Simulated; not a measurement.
# Cu2Co4Se8, r2SCAN: a self-consistent calculation at fixed positions

Program: an electronic-structure code (development build), plane waves with its own PAW datasets. The cell is a known structure type with other elements put in, at an estimated volume. It was generated, and needn't be a real material.

## Input

Lengths are in Å, energies in eV and positions fractional. Keys for the starting density, mixing and convergence are left out.

```yaml
crystal:
  lattice:
    - [0.0, 5.050179, 5.050179]
    - [5.050179, 0.0, 5.050179]
    - [5.050179, 5.050179, 0.0]
  atoms:
    - { symbol: Cu, position: [0.125, 0.125, 0.125] }
    - { symbol: Cu, position: [0.875, 0.875, 0.875] }
    - { symbol: Co, position: [0.5, 0.5, 0.5] }
    - { symbol: Co, position: [0.0, 0.5, 0.5] }
    - { symbol: Co, position: [0.5, 0.5, 0.0] }
    - { symbol: Co, position: [0.5, 0.0, 0.5] }
    - { symbol: Se, position: [0.257, 0.257, 0.257] }
    - { symbol: Se, position: [0.271, 0.743, 0.743] }
    - { symbol: Se, position: [0.257, 0.257, 0.729] }
    - { symbol: Se, position: [0.743, 0.271, 0.743] }
    - { symbol: Se, position: [0.729, 0.257, 0.257] }
    - { symbol: Se, position: [0.743, 0.743, 0.743] }
    - { symbol: Se, position: [0.257, 0.729, 0.257] }
    - { symbol: Se, position: [0.743, 0.743, 0.271] }
kpoints:
  mp_grid: { grid: [3, 3, 3], shift: [0.0, 0.0, 0.0] }
magnetization:
  spin_polarized: false
scf:
  occupations: { method: fermi_dirac }
  lower_state_search: "off"
hamiltonian:
  pseudopotentials: { kind: paw }
  xc: r2scan
basis:
  ecutwfc: 500
```

## Result

- Free energy: -77618.1444 eV per cell, -5544.1532 eV per atom (its zero depends on the PAW datasets)
- Energy extrapolated to zero smearing: -77618.0452 eV per cell
- Valence electrons: 234
- k-points at the start of the run: 4
- Spin: not polarised

Electrons near each atom are the smooth valence density's integral over a sphere (radii in Å: Cu 1.40, Co 1.39, Se 1.40). The spheres may overlap, only waves up to 11 Å⁻¹ are summed, and the values aren't ionic charges.

| Atom | Electrons |
|---|---|
| Cu 1 | 18.87 |
| Cu 2 | 18.87 |
| Co 3 | 16.71 |
| Co 4 | 16.71 |
| Co 5 | 16.71 |
| Co 6 | 16.71 |
| Se 7 | 15.11 |
| Se 8 | 15.11 |
| Se 9 | 15.11 |
| Se 10 | 15.11 |
| Se 11 | 15.11 |
| Se 12 | 15.11 |
| Se 13 | 15.11 |
| Se 14 | 15.11 |

Long-wave Fourier components of the smooth valence density, as its integral over the cell times exp(-iG·r), in electrons:

| h k l | d, Å | Re | Im |
|---|---|---|---|
| 0 0 1 | 5.831 | -13.8 | 0.00 |
| 0 1 0 | 5.831 | -13.8 | 0.00 |
| 1 0 0 | 5.831 | -13.8 | 0.00 |
| 1 1 1 | 5.831 | 13.8 | 0.00 |
| 1 2 1 | 3.571 | -31.9 | 0.00 |
| 2 1 1 | 3.571 | -31.9 | 0.00 |
| 0 1 -1 | 3.571 | 31.9 | 0.00 |
| 1 0 -1 | 3.571 | 31.9 | 0.00 |
| 1 1 2 | 3.571 | -31.9 | 0.00 |
| 1 -1 0 | 3.571 | 31.9 | 0.00 |
| 0 1 2 | 3.045 | -44.1 | 0.00 |
| 0 2 1 | 3.045 | -44.1 | 0.00 |
| 1 0 2 | 3.045 | -44.1 | 0.00 |
| 1 1 -1 | 3.045 | 44.1 | 0.00 |

This state isn't known to be the ground state.
